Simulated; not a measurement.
# Cd4P6Cl2, r2SCAN: a self-consistent calculation at fixed positions

Program: an electronic-structure code (development build), plane waves with its own PAW datasets. The cell is a known structure type with other elements put in, at an estimated volume, with no exact symmetry. It was generated, and needn't be a real material.

## Input

Lengths are in Å, energies in eV and positions fractional. Keys for the starting density, mixing and convergence are left out.

```yaml
crystal:
  lattice:
    - [4.07962349, 4.58701846, -0.00555872]
    - [4.06262795, -4.57194224, 0.04320019]
    - [1.41120384, 0.04294889, -7.5357157]
  atoms:
    - { symbol: Cd, position: [0.147127, 0.839211, 0.014106] }
    - { symbol: Cd, position: [0.857055, 0.211153, 0.485939] }
    - { symbol: Cd, position: [0.645659, 0.37468, 0.897897] }
    - { symbol: Cd, position: [0.357354, 0.617144, 0.408433] }
    - { symbol: P, position: [0.172017, 0.103575, 0.694146] }
    - { symbol: P, position: [0.065628, 0.176883, 0.196518] }
    - { symbol: P, position: [0.018433, 0.464595, 0.950685] }
    - { symbol: P, position: [0.44659, 0.001215, 0.437515] }
    - { symbol: P, position: [0.40752, 0.303575, 0.210839] }
    - { symbol: P, position: [0.308719, 0.366727, 0.739492] }
    - { symbol: Cl, position: [0.60588, 0.884956, 0.998318] }
    - { symbol: Cl, position: [0.917102, 0.589283, 0.506242] }
kpoints:
  mp_grid: { grid: [3, 3, 3], shift: [0.5, 0.0, 0.0] }
magnetization:
  spin_polarized: false
scf:
  occupations: { method: fermi_dirac }
  lower_state_search: "off"
hamiltonian:
  pseudopotentials: { kind: paw }
  xc: r2scan
basis:
  ecutwfc: 500
```

## Result

- Free energy: -39796.8073 eV per cell, -3316.4006 eV per atom (its zero depends on the PAW datasets)
- Energy extrapolated to zero smearing: -39796.8041 eV per cell
- Valence electrons: 124
- k-points at the start of the run: 14
- Spin: not polarised

Electrons near each atom are the smooth valence density's integral over a sphere (radii in Å: Cd 1.40, P 1.39, Cl 1.28). The spheres may overlap, only waves up to 11 Å⁻¹ are summed, and the values aren't ionic charges.

| Atom | Electrons |
|---|---|
| Cd 1 | 18.69 |
| Cd 2 | 18.83 |
| Cd 3 | 18.81 |
| Cd 4 | 18.78 |
| P 5 | 4.97 |
| P 6 | 4.59 |
| P 7 | 4.50 |
| P 8 | 4.34 |
| P 9 | 4.59 |
| P 10 | 5.10 |
| Cl 11 | 6.17 |
| Cl 12 | 6.28 |

Long-wave Fourier components of the smooth valence density, as its integral over the cell times exp(-iG·r), in electrons:

| h k l | d, Å | Re | Im |
|---|---|---|---|
| 0 0 1 | 7.542 | 0.12 | -2.14 |
| 1 0 0 | 6.035 | 1.21 | -5.84 |
| 0 1 0 | 6.024 | -11.4 | -8.90 |
| 1 0 1 | 5.077 | -15.6 | -2.82 |
| 0 1 1 | 5.031 | 19.5 | 6.68 |
| 1 -1 0 | 4.579 | -17.5 | -1.69 |
| 0 1 -1 | 4.438 | -3.66 | 14.0 |
| 1 0 -1 | 4.415 | 9.56 | -3.16 |
| 1 1 0 | 4.005 | 43.7 | -6.23 |
| 1 -1 1 | 3.933 | 21.7 | -39.7 |
| 1 -1 -1 | 3.896 | -12.6 | -42.7 |
| 1 1 1 | 3.834 | 2.64 | 1.70 |
| 0 0 2 | 3.771 | 44.8 | 26.8 |
| 1 0 2 | 3.424 | 5.27 | -10.5 |

This state isn't known to be the ground state.
